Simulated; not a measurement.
# Sr2O6NH3, a composed functional: a self-consistent calculation at fixed positions

Program: an electronic-structure code (development build), plane waves with its own PAW datasets. The cell is a crystal's, with a point defect. It was generated, and needn't be a real material.

## Input

Lengths are in Å, energies in eV and positions fractional. Keys for the starting density, mixing and convergence are left out.

```yaml
crystal:
  lattice:
    - [3.181059, 5.802137, -0.033734]
    - [-3.483486, 5.976743, -0.081771]
    - [0.026448, -0.036716, 3.964268]
  atoms:
    - { symbol: Sr, position: [0.332989, 0.333463, 0.99164] }
    - { symbol: Sr, position: [0.671089, 0.672555, 0.997445] }
    - { symbol: O, position: [0.183706, 0.988148, 0.997238] }
    - { symbol: O, position: [0.998413, 0.824472, 0.007367] }
    - { symbol: O, position: [0.824011, 0.175458, 0.97739] }
    - { symbol: "N", position: [0.009234, 0.002588, 0.990289] }
    - { symbol: H, position: [0.461511, 0.535025, 0.530336] }
    - { symbol: O, position: [0.55099, 0.995731, 0.499045] }
    - { symbol: O, position: [0.998964, 0.437095, 0.508512] }
    - { symbol: H, position: [0.295642, 0.694787, 0.506947] }
    - { symbol: O, position: [0.694169, 0.98892, 0.500592] }
    - { symbol: H, position: [0.989113, 0.308246, 0.498563] }
kpoints:
  mp_grid: { grid: [3, 3, 5], shift: [0.0, 0.0, 0.0] }
magnetization:
  spin_polarized: false
scf:
  occupations: { method: gaussian, width: 0.011 }
  lower_state_search: "off"
hamiltonian:
  pseudopotentials: { kind: paw }
  xc: { exchange: r2scan, correlation: pbe }
basis:
  ecutwfc: 500
```

## Result

- Free energy: -10937.1568 eV per cell, -911.4297 eV per atom (its zero depends on the PAW datasets)
- Energy extrapolated to zero smearing: -10937.1566 eV per cell
- Valence electrons: 64
- k-points at the start of the run: 23
- Spin: not polarised

Electrons near each atom are the smooth valence density's integral over a sphere (radii in Å: Sr 1.40, O 0.95, N 1.02, H 0.66). The spheres may overlap, only waves up to 11 Å⁻¹ are summed, and the values aren't ionic charges.

| Atom | Electrons |
|---|---|
| Sr 1 | 7.96 |
| Sr 2 | 7.97 |
| O 3 | 6.41 |
| O 4 | 6.01 |
| O 5 | 6.18 |
| N 6 | 7.57 |
| H 7 | 0.62 |
| O 8 | 7.40 |
| O 9 | 5.87 |
| H 10 | 0.58 |
| O 11 | 7.39 |
| H 12 | 1.18 |

Long-wave Fourier components of the smooth valence density, as its integral over the cell times exp(-iG·r), in electrons:

| h k l | d, Å | Re | Im |
|---|---|---|---|
| 0 1 0 | 5.927 | 11.7 | -0.87 |
| 1 1 0 | 5.883 | -4.38 | 3.78 |
| 1 0 0 | 5.670 | 5.49 | 5.71 |
| 0 0 1 | 3.963 | 13.2 | 1.69 |
| 1 2 0 | 3.458 | 11.0 | 4.77 |
| 1 -1 0 | 3.329 | 3.92 | 4.03 |
| 0 1 -1 | 3.327 | 2.56 | 1.70 |
| 1 1 -1 | 3.316 | 16.0 | -3.71 |
| 2 1 0 | 3.305 | 9.46 | -4.76 |
| 0 1 1 | 3.263 | 4.57 | 1.43 |
| 1 1 1 | 3.259 | 16.3 | -2.52 |
| 1 0 1 | 3.252 | 7.98 | -4.92 |
| 1 0 -1 | 3.245 | 8.58 | -5.40 |
| 0 2 0 | 2.963 | 8.47 | 4.60 |

This state isn't known to be the ground state.
